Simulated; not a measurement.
# Cr2O6Si2, LDA: a self-consistent calculation at fixed positions

Program: an electronic-structure code (development build), plane waves with its own PAW datasets. The cell is a slab in vacuum. It was generated, and needn't be a real material.

## Input

Lengths are in Å, energies in eV and positions fractional. Keys for the starting density, mixing and convergence are left out.

```yaml
crystal:
  lattice:
    - [5.826642, 0.0, 0.0]
    - [-2.071352, 4.447858, 0.0]
    - [0.0, 0.0, 20.30879239]
  atoms:
    - { symbol: Cr, position: [0.97512, 0.060707, 0.42900304], spin: 3.0 }
    - { symbol: Cr, position: [0.373824, 0.77012, 0.53465895], spin: 3.0 }
    - { symbol: O, position: [0.658193, 0.103244, 0.47634155] }
    - { symbol: O, position: [0.727338, 0.591167, 0.41853793] }
    - { symbol: O, position: [0.585644, 0.526964, 0.54133529] }
    - { symbol: O, position: [0.056675, 0.402597, 0.5798049] }
    - { symbol: O, position: [0.204535, 0.522382, 0.44043197] }
    - { symbol: O, position: [0.121471, 0.996575, 0.51864704] }
    - { symbol: Si, position: [0.659942, 0.3998, 0.47919144] }
    - { symbol: Si, position: [0.062971, 0.107615, 0.58146207] }
kpoints:
  mp_grid: { grid: [4, 4, 1], shift: [0.0, 0.5, 0.0] }
magnetization:
  spin_polarized: true
scf:
  occupations: { method: fermi_dirac }
hamiltonian:
  pseudopotentials: { kind: paw }
  xc: lda
efield:
  axis: 3
  dipole_correction: true
  amplitude: 0.011
basis:
  ecutwfc: 420
```

## Result

- Free energy: -11189.3244 eV per cell, -1118.9324 eV per atom (its zero depends on the PAW datasets)
- Energy extrapolated to zero smearing: -11189.2526 eV per cell
- Valence electrons: 72
- k-points at the start of the run: 8
- Spin: collinear
- Total spin moment of the cell: about 6.0 μB

Electrons near each atom are the smooth valence density's integral over a sphere (radii in Å: Cr 1.40, O 0.95, Si 1.40). The spheres may overlap, only waves up to 11 Å⁻¹ are summed, and the values aren't ionic charges. The spin moments are the program's own, from other spheres that don't overlap.

| Atom | Electrons | Spin moment, μB |
|---|---|---|
| Cr 1 | 12.96 | 2.91 |
| Cr 2 | 13.01 | 2.75 |
| O 3 | 5.91 | -0.01 |
| O 4 | 5.82 | -0.02 |
| O 5 | 5.79 | -0.02 |
| O 6 | 5.83 | -0.06 |
| O 7 | 5.38 | -0.43 |
| O 8 | 5.87 | -0.06 |
| Si 9 | 8.00 | 0.00 |
| Si 10 | 6.53 | -0.03 |

Long-wave Fourier components of the smooth valence density, as its integral over the cell times exp(-iG·r), in electrons:

| h k l | d, Å | Re | Im |
|---|---|---|---|
| 0 0 1 | 20.309 | -66.8 | -2.47 |
| 0 0 2 | 10.154 | 52.6 | 4.18 |
| 0 0 3 | 6.770 | -33.3 | -4.47 |
| 1 0 0 | 5.282 | 6.56 | -3.54 |
| 1 0 1 | 5.112 | 0.57 | 0.27 |
| 1 0 -1 | 5.112 | -10.2 | 7.00 |
| 0 0 4 | 5.077 | 13.7 | 2.91 |
| 1 0 2 | 4.686 | -9.28 | 2.70 |
| 1 0 -2 | 4.686 | 9.65 | -10.4 |
| 1 -1 0 | 4.452 | 4.59 | 12.3 |
| 0 1 0 | 4.448 | 1.55 | 3.00 |
| 1 -1 1 | 4.349 | -4.10 | -16.2 |
| 1 -1 -1 | 4.349 | -2.91 | -6.36 |
| 0 1 1 | 4.345 | -3.13 | -5.68 |

This state isn't known to be the ground state.
